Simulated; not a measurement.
# Hg2O4K4, r2SCAN: a self-consistent calculation at fixed positions

Program: an electronic-structure code (development build), plane waves with its own PAW datasets. The cell is strained, with displaced atoms. It was generated, and needn't be a real material.

## Input

Lengths are in Å, energies in eV and positions fractional. Keys for the starting density, mixing and convergence are left out.

```yaml
crystal:
  lattice:
    - [-1.793968, 1.996299, 6.867]
    - [3.995143, -0.005347, 0.11573]
    - [-0.010694, 7.869548, 0.029442]
  atoms:
    - { symbol: Hg, position: [0.980156, 0.039074, 0.994069] }
    - { symbol: Hg, position: [0.006635, 0.00949, 0.503673] }
    - { symbol: O, position: [0.281241, 0.119087, 0.929908] }
    - { symbol: O, position: [0.244943, 0.10263, 0.457627] }
    - { symbol: O, position: [0.731464, 0.836139, 0.564839] }
    - { symbol: O, position: [0.721653, 0.839346, 0.069062] }
    - { symbol: K, position: [0.674248, 0.357794, 0.814277] }
    - { symbol: K, position: [0.673188, 0.341216, 0.322369] }
    - { symbol: K, position: [0.356466, 0.706911, 0.66593] }
    - { symbol: K, position: [0.334404, 0.634141, 0.167765] }
kpoints:
  mp_grid: { grid: [3, 5, 3], shift: [0.5, 0.0, 0.0] }
magnetization:
  spin_polarized: false
scf:
  occupations: { method: fermi_dirac }
  lower_state_search: "off"
hamiltonian:
  pseudopotentials: { kind: paw }
  xc: r2scan
basis:
  ecutwfc: 500
```

## Result

- Free energy: -36098.8402 eV per cell, -3609.8840 eV per atom (its zero depends on the PAW datasets)
- Energy extrapolated to zero smearing: -36098.8402 eV per cell
- Valence electrons: 100
- k-points at the start of the run: 23
- Spin: not polarised

Electrons near each atom are the smooth valence density's integral over a sphere (radii in Å: Hg 1.40, O 0.95, K 1.40). The spheres may overlap, only waves up to 11 Å⁻¹ are summed, and the values aren't ionic charges.

| Atom | Electrons |
|---|---|
| Hg 1 | 19.00 |
| Hg 2 | 19.74 |
| O 3 | 5.56 |
| O 4 | 5.97 |
| O 5 | 5.69 |
| O 6 | 5.72 |
| K 7 | 7.87 |
| K 8 | 7.86 |
| K 9 | 7.88 |
| K 10 | 7.85 |

Long-wave Fourier components of the smooth valence density, as the integral over the cell of the density times exp(-iG·r), in electrons:

| h k l | d, Å | Re | Im |
|---|---|---|---|
| 0 0 1 | 7.553 | -0.88 | 2.13 |
| 1 0 0 | 6.909 | 17.2 | 2.47 |
| 1 0 1 | 6.006 | -0.73 | 2.51 |
| 1 0 -1 | 4.507 | -1.25 | 2.45 |
| 0 1 0 | 3.895 | 29.8 | -1.74 |
| 1 0 2 | 3.792 | 31.9 | 0.90 |
| 0 0 2 | 3.777 | 29.9 | -2.01 |
| 1 -1 0 | 3.775 | 31.2 | 3.67 |
| 0 1 1 | 3.550 | -2.46 | -0.51 |
| 2 0 1 | 3.539 | -1.79 | 7.35 |
| 1 -1 1 | 3.512 | 1.13 | 5.54 |
| 2 0 0 | 3.454 | -2.89 | 2.17 |
| 0 1 -1 | 3.379 | -1.61 | -5.74 |
| 1 -1 -1 | 3.256 | -2.47 | 5.02 |

This state isn't known to be the ground state.
